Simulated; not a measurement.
# Si2Te2Ba2, a composed functional: a self-consistent calculation at fixed positions

Program: an electronic-structure code (development build), plane waves with its own PAW datasets. The cell is a known structure type with other elements put in, at an estimated volume. It was generated, and needn't be a real material.

## Input

Lengths are in Å, energies in eV and positions fractional. Keys for the starting density, mixing and convergence are left out.

```yaml
crystal:
  lattice:
    - [7.208588, 0.0, 0.0]
    - [0.389588, 5.68031, 3.743743]
    - [-1.121912, -0.967227, 3.743743]
  atoms:
    - { symbol: Si, position: [0.75337, 0.51507, 0.61913] }
    - { symbol: Si, position: [0.24663, 0.48493, 0.38087] }
    - { symbol: Te, position: [0.09445, 0.25352, 0.92048] }
    - { symbol: Te, position: [0.90555, 0.74648, 0.07952] }
    - { symbol: Ba, position: [0.63647, 0.20036, 0.21804] }
    - { symbol: Ba, position: [0.36353, 0.79964, 0.78196] }
kpoints:
  mp_grid: { grid: [2, 2, 3], shift: [0, 0, 0] }
magnetization:
  spin_polarized: false
scf:
  occupations: { method: gaussian, width: 0.0158 }
hamiltonian:
  pseudopotentials: { kind: paw }
  xc:
    exchange: pbe
    correlation: pbe
    exx: { coeff: 0.175, omega: 0.218 }
basis:
  ecutwfc: 420
```

## Result

The hybrid ran on the mesh above. Its free energy and density were then corrected to a 3×3×5 mesh, by adding the change that a PBE run showed between the two meshes.

- Free energy: -27144.5609 eV per cell, -4524.0935 eV per atom (its zero depends on the PAW datasets)
- Valence electrons: 60
- k-points at the start of the run: 8
- Spin: not polarised

Electrons near each atom are the smooth valence density's integral over a sphere (radii in Å: Si 1.40, Te 1.40, Ba 1.40). The spheres may overlap, only waves up to 11 Å⁻¹ are summed, and the values aren't ionic charges.

| Atom | Electrons |
|---|---|
| Si 1 | 3.13 |
| Si 2 | 3.13 |
| Te 3 | 14.12 |
| Te 4 | 14.12 |
| Ba 5 | 7.41 |
| Ba 6 | 7.41 |

Long-wave Fourier components of the smooth valence density, as its integral over the cell times exp(-iG·r), in electrons:

| h k l | d, Å | Re | Im |
|---|---|---|---|
| 1 0 0 | 6.843 | 13.4 | 0.00 |
| 0 1 0 | 6.436 | -2.11 | 0.00 |
| 1 1 0 | 5.090 | -8.71 | 0.00 |
| 1 -1 0 | 4.369 | 3.09 | 0.00 |
| 1 0 -1 | 3.744 | 4.29 | 0.00 |
| 0 1 1 | 3.744 | 4.29 | 0.00 |
| 0 0 1 | 3.658 | 18.5 | 0.00 |
| 1 -1 -1 | 3.655 | 18.5 | 0.00 |
| 2 0 0 | 3.421 | 3.62 | 0.00 |
| 2 1 0 | 3.231 | -23.6 | 0.00 |
| 0 2 0 | 3.218 | -23.7 | 0.00 |
| 1 2 0 | 3.099 | -8.24 | 0.00 |
| 1 1 1 | 3.007 | 5.73 | 0.00 |
| 2 0 -1 | 3.006 | 5.73 | 0.00 |

This state isn't known to be the ground state.
